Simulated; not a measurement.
# Co3Se2Sn2, r2SCAN +U: a self-consistent calculation at fixed positions

Program: an electronic-structure code (development build), plane waves with its own PAW datasets. The cell is a known structure type with other elements put in, then strained and with its atoms displaced. It was generated, and needn't be a real material.

## Input

Lengths are in Å, energies in eV and positions fractional. Keys for the starting density, mixing and convergence are left out.

```yaml
crystal:
  lattice:
    - [2.746351, 4.741039, 0.010949]
    - [-2.733032, 4.733349, 0.001609]
    - [0.003189, -3.152204, 4.451459]
  atoms:
    - { symbol: Co, position: [0.009222, 0.992691, 0.514238], spin: 3.0 }
    - { symbol: Co, position: [0.522305, 0.997746, 0.524548], spin: 3.0 }
    - { symbol: Co, position: [0.990913, 0.502532, 0.490762], spin: 3.0 }
    - { symbol: Se, position: [0.287071, 0.275057, 0.838987] }
    - { symbol: Se, position: [0.721716, 0.699419, 0.143426] }
    - { symbol: Sn, position: [0.535469, 0.48527, 0.487423] }
    - { symbol: Sn, position: [0.002432, 0.978778, 0.995055] }
kpoints:
  mp_grid: { grid: [4, 4, 4], shift: [0.0, 0.0, 0.5] }
magnetization:
  spin_polarized: true
scf:
  occupations: { method: cold, width: 0.1799 }
hamiltonian:
  pseudopotentials: { kind: paw }
  xc: r2scan
  hubbard:
    projectors: all-electron-ortho-atomic
    sites: [{ species: Co, l: d, u_eff: 5.89 }]
    double_counting: amf
basis:
  ecutwfc: 500
```

## Result

- Free energy: -38433.5831 eV per cell, -5490.5119 eV per atom (its zero depends on the PAW datasets)
- Energy extrapolated to zero smearing: -38433.5877 eV per cell
- Valence electrons: 111
- k-points at the start of the run: 32
- Spin: collinear
- Total spin moment of the cell: about 3.2 μB

Electrons near each atom are the smooth valence density's integral over a sphere (radii in Å: Co 1.39, Se 1.40, Sn 1.40). The spheres may overlap, only waves up to 11 Å⁻¹ are summed, and the values aren't ionic charges. The spin moments are the program's own, from other spheres that don't overlap.

| Atom | Electrons | Spin moment, μB |
|---|---|---|
| Co 1 | 17.01 | 1.27 |
| Co 2 | 17.09 | 1.25 |
| Co 3 | 17.13 | 1.22 |
| Se 4 | 15.66 | -0.09 |
| Se 5 | 15.53 | -0.10 |
| Sn 6 | 12.36 | -0.15 |
| Sn 7 | 12.29 | -0.01 |

Long-wave Fourier components of the smooth valence density, as its integral over the cell times exp(-iG·r), in electrons:

| h k l | d, Å | Re | Im |
|---|---|---|---|
| 1 0 0 | 4.481 | 9.56 | 4.39 |
| 0 1 0 | 4.463 | 8.32 | 1.04 |
| 1 1 -1 | 4.461 | 10.3 | 2.15 |
| 0 0 1 | 4.456 | -28.5 | 3.06 |
| 1 1 0 | 3.870 | -17.0 | -0.30 |
| 0 1 -1 | 3.868 | -17.4 | -4.76 |
| 1 0 -1 | 3.863 | -17.7 | -1.72 |
| 1 -1 0 | 2.740 | 23.0 | -5.90 |
| 2 1 -1 | 2.740 | 22.8 | -1.57 |
| 1 0 1 | 2.738 | 16.6 | -3.74 |
| 1 2 -1 | 2.733 | 23.1 | 1.79 |
| 0 1 1 | 2.729 | 16.3 | 7.04 |
| 1 1 -2 | 2.727 | 17.1 | -1.90 |
| 2 1 0 | 2.338 | 21.8 | -1.59 |

A later search on this cell and these settings reached a state 5.5 meV per atom lower, so the state above isn't the ground state.
